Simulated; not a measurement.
# Sb2O8Li6, a composed functional: a self-consistent calculation at fixed positions

Program: an electronic-structure code (development build), plane waves with its own PAW datasets. The cell is disordered. It was generated, and needn't be a real material.

## Input

Lengths are in Å, energies in eV and positions fractional. Keys for the starting density, mixing and convergence are left out.

```yaml
crystal:
  lattice:
    - [5.574057, 0.867117, 1.082564]
    - [-0.684918, 5.776309, -0.872382]
    - [0.525486, 0.361069, 4.991062]
  atoms:
    - { symbol: Sb, position: [0.643736, 0.703654, 0.310749] }
    - { symbol: Sb, position: [0.020966, 0.477569, 0.906888] }
    - { symbol: O, position: [0.214277, 0.08171, 0.622397] }
    - { symbol: O, position: [0.293057, 0.595911, 0.556218] }
    - { symbol: O, position: [0.322986, 0.316396, 0.478517] }
    - { symbol: O, position: [0.781027, 0.766164, 0.830644] }
    - { symbol: O, position: [0.294831, 0.482155, 0.121684] }
    - { symbol: O, position: [0.704082, 0.517466, 0.688768] }
    - { symbol: O, position: [0.352234, 0.089217, 0.237449] }
    - { symbol: O, position: [0.080368, 0.808044, 0.783525] }
    - { symbol: Li, position: [0.129159, 0.815363, 0.365608] }
    - { symbol: Li, position: [0.666397, 0.268069, 0.200042] }
    - { symbol: Li, position: [0.469182, 0.232388, 0.801471] }
    - { symbol: Li, position: [0.904105, 0.208297, 0.547048] }
    - { symbol: Li, position: [0.407855, 0.755062, 0.877683] }
    - { symbol: Li, position: [0.074718, 0.08585, 0.050455] }
kpoints:
  mp_grid: { grid: [4, 3, 4], shift: [0.0, 0.5, 0.0] }
magnetization:
  spin_polarized: false
scf:
  occupations: { method: fermi_dirac }
  lower_state_search: "off"
hamiltonian:
  pseudopotentials: { kind: paw }
  xc:
    exchange: { pbe: { weight: 1.0, kappa: 1.047, mu: 0.2321 } }
    correlation: pbe
basis:
  ecutwfc: 420
```

## Result

- Free energy: -18765.9517 eV per cell, -1172.8720 eV per atom (its zero depends on the PAW datasets)
- Energy extrapolated to zero smearing: -18765.8933 eV per cell
- Valence electrons: 96
- k-points at the start of the run: 26
- Spin: not polarised

Electrons near each atom are the smooth valence density's integral over a sphere (radii in Å: Sb 1.40, O 0.95, Li 1.40). The spheres may overlap, only waves up to 11 Å⁻¹ are summed, and the values aren't ionic charges.

| Atom | Electrons |
|---|---|
| Sb 1 | 13.13 |
| Sb 2 | 13.41 |
| O 3 | 5.57 |
| O 4 | 5.71 |
| O 5 | 5.59 |
| O 6 | 5.57 |
| O 7 | 5.59 |
| O 8 | 5.59 |
| O 9 | 5.56 |
| O 10 | 5.65 |
| Li 11 | 3.32 |
| Li 12 | 3.19 |
| Li 13 | 3.16 |
| Li 14 | 3.00 |
| Li 15 | 3.41 |
| Li 16 | 3.37 |

Long-wave Fourier components of the smooth valence density, as the integral over the cell of the density times exp(-iG·r), in electrons:

| h k l | d, Å | Re | Im |
|---|---|---|---|
| 0 1 0 | 5.855 | -18.1 | 9.56 |
| 1 0 0 | 5.478 | 1.50 | -10.4 |
| 0 0 1 | 4.779 | -0.95 | 5.86 |
| 1 0 1 | 4.299 | 12.4 | 20.5 |
| 1 1 0 | 4.073 | -14.5 | -5.29 |
| 1 -1 0 | 3.931 | 12.0 | -4.29 |
| 0 1 -1 | 3.889 | -3.26 | 5.60 |
| 1 -1 1 | 3.565 | -4.34 | -5.25 |
| 0 1 1 | 3.541 | -6.60 | -3.76 |
| 1 1 1 | 3.373 | -9.88 | 6.93 |
| 1 0 -1 | 3.161 | 9.80 | -12.2 |
| 0 2 0 | 2.927 | -2.07 | -7.93 |
| 1 1 -1 | 2.884 | -4.84 | 2.30 |
| 2 0 1 | 2.762 | 13.1 | 4.35 |

This state isn't known to be the ground state.
